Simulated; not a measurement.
# Pd7H7, PBE: a self-consistent calculation at fixed positions

Program: an electronic-structure code (development build), plane waves with its own PAW datasets. The cell is a slab in vacuum. It was generated, and needn't be a real material.

## Input

Lengths are in Å, energies in eV and positions fractional. Keys for the starting density, mixing and convergence are left out.

```yaml
crystal:
  lattice:
    - [2.920686, 0.0, 0.0]
    - [-0.213933, 4.19245, 0.0]
    - [0.0, 0.0, 25.71897967]
  atoms:
    - { symbol: Pd, position: [0.300878, 0.266266, 0.33049523] }
    - { symbol: Pd, position: [0.776134, 0.755737, 0.38442835] }
    - { symbol: Pd, position: [0.284084, 0.275376, 0.4468433] }
    - { symbol: Pd, position: [0.798598, 0.72089, 0.5004667] }
    - { symbol: Pd, position: [0.271143, 0.259664, 0.55884425] }
    - { symbol: Pd, position: [0.766964, 0.729518, 0.61348229] }
    - { symbol: Pd, position: [0.35514, 0.243163, 0.66950477] }
    - { symbol: H, position: [0.285541, 0.77206, 0.33445476] }
    - { symbol: H, position: [0.765874, 0.217443, 0.38993311] }
    - { symbol: H, position: [0.279991, 0.771194, 0.45070128] }
    - { symbol: H, position: [0.74743, 0.243681, 0.49923543] }
    - { symbol: H, position: [0.294517, 0.730365, 0.55532476] }
    - { symbol: H, position: [0.781467, 0.229638, 0.61263521] }
    - { symbol: H, position: [0.292883, 0.762024, 0.66911466] }
kpoints:
  mp_grid: { grid: [6, 4, 1], shift: [0.0, 0.5, 0.0] }
magnetization:
  spin_polarized: false
scf:
  occupations: { method: fermi_dirac }
  lower_state_search: "off"
hamiltonian:
  pseudopotentials: { kind: paw }
  xc: pbe
efield:
  axis: 3
  dipole_correction: true
  amplitude: -0.133
basis:
  ecutwfc: 420
```

## Result

- Free energy: -48919.8157 eV per cell, -3494.2725 eV per atom (its zero depends on the PAW datasets)
- Energy extrapolated to zero smearing: -48919.7427 eV per cell
- Valence electrons: 133
- k-points at the start of the run: 12
- Spin: not polarised

Electrons near each atom are the smooth valence density's integral over a sphere (radii in Å: Pd 1.40, H 0.66). The spheres may overlap, only waves up to 11 Å⁻¹ are summed, and the values aren't ionic charges.

| Atom | Electrons |
|---|---|
| Pd 1 | 17.12 |
| Pd 2 | 17.28 |
| Pd 3 | 17.36 |
| Pd 4 | 17.42 |
| Pd 5 | 17.37 |
| Pd 6 | 17.31 |
| Pd 7 | 17.17 |
| H 8 | 0.59 |
| H 9 | 0.58 |
| H 10 | 0.60 |
| H 11 | 0.60 |
| H 12 | 0.60 |
| H 13 | 0.60 |
| H 14 | 0.57 |

Long-wave Fourier components of the smooth valence density, as the integral over the cell of the density times exp(-iG·r), in electrons:

| h k l | d, Å | Re | Im |
|---|---|---|---|
| 0 0 1 | 25.719 | -101 | 0.55 |
| 0 0 2 | 12.860 | 32.1 | -1.04 |
| 0 0 3 | 8.573 | 19.9 | 1.36 |
| 0 0 4 | 6.430 | -25.3 | -1.31 |
| 0 0 5 | 5.144 | 0.26 | 0.58 |
| 0 0 6 | 4.287 | 18.3 | 0.91 |
| 0 1 0 | 4.192 | -7.41 | -13.5 |
| 0 1 1 | 4.138 | 7.30 | 5.22 |
| 0 1 -1 | 4.138 | 5.87 | 4.13 |
| 0 1 2 | 3.986 | -5.62 | 10.3 |
| 0 1 -2 | 3.986 | -3.73 | 10.3 |
| 0 1 3 | 3.766 | 3.28 | -12.5 |
| 0 1 -3 | 3.766 | 2.29 | -10.3 |
| 0 0 7 | 3.674 | -12.5 | -2.80 |

This state isn't known to be the ground state.
